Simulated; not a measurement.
# Sn2Ba2Zn2, r2SCAN: a self-consistent calculation at fixed positions

Program: an electronic-structure code (development build), plane waves with its own PAW datasets. The cell is strained, with displaced atoms. It was generated, and needn't be a real material.

## Input

Lengths are in Å, energies in eV and positions fractional. Keys for the starting density, mixing and convergence are left out.

```yaml
crystal:
  lattice:
    - [2.396295, 4.141768, -0.005265]
    - [-2.343395, 4.111226, -0.036477]
    - [0.06538, -0.050483, 9.824219]
  atoms:
    - { symbol: Sn, position: [0.373796, 0.331508, 0.225125] }
    - { symbol: Sn, position: [0.685499, 0.659376, 0.739514] }
    - { symbol: Ba, position: [0.005021, 0.015194, 0.988991] }
    - { symbol: Ba, position: [0.987456, 0.030619, 0.498723] }
    - { symbol: Zn, position: [0.411482, 0.364663, 0.753021] }
    - { symbol: Zn, position: [0.667453, 0.653095, 0.273118] }
kpoints:
  mp_grid: { grid: [4, 5, 2], shift: [0.5, 0.5, 0.0] }
magnetization:
  spin_polarized: false
scf:
  occupations: { method: fermi_dirac, width: 0.0133 }
  lower_state_search: "off"
hamiltonian:
  pseudopotentials: { kind: paw }
  xc: r2scan
basis:
  ecutwfc: 500
```

## Result

- Free energy: -30660.6198 eV per cell, -5110.1033 eV per atom (its zero depends on the PAW datasets)
- Energy extrapolated to zero smearing: -30660.6185 eV per cell
- Valence electrons: 72
- k-points at the start of the run: 20
- Spin: not polarised

Electrons near each atom are the smooth valence density's integral over a sphere (radii in Å: Sn 1.40, Ba 1.40, Zn 1.40). The spheres may overlap, only waves up to 11 Å⁻¹ are summed, and the values aren't ionic charges.

| Atom | Electrons |
|---|---|
| Sn 1 | 12.31 |
| Sn 2 | 12.40 |
| Ba 3 | 7.34 |
| Ba 4 | 7.34 |
| Zn 5 | 11.28 |
| Zn 6 | 11.16 |

Long-wave Fourier components of the smooth valence density, as the integral over the cell of the density times exp(-iG·r), in electrons:

| h k l | d, Å | Re | Im |
|---|---|---|---|
| 0 0 1 | 9.823 | -0.28 | 0.77 |
| 0 0 2 | 4.912 | -29.5 | -0.58 |
| 1 0 0 | 4.133 | -13.8 | 5.74 |
| 1 1 0 | 4.126 | -0.64 | 0.89 |
| 0 1 0 | 4.087 | -12.1 | -1.14 |
| 1 1 -1 | 3.818 | 0.79 | 0.37 |
| 1 0 1 | 3.818 | -3.15 | -3.70 |
| 1 0 -1 | 3.801 | 2.51 | -3.38 |
| 0 1 -1 | 3.796 | 2.26 | -1.58 |
| 1 1 1 | 3.790 | 0.25 | 6.42 |
| 0 1 1 | 3.751 | -1.55 | -3.82 |
| 0 0 3 | 3.274 | 0.95 | -0.86 |
| 1 1 -2 | 3.175 | 13.0 | -3.67 |
| 1 0 2 | 3.172 | 25.2 | -3.14 |

This state isn't known to be the ground state.
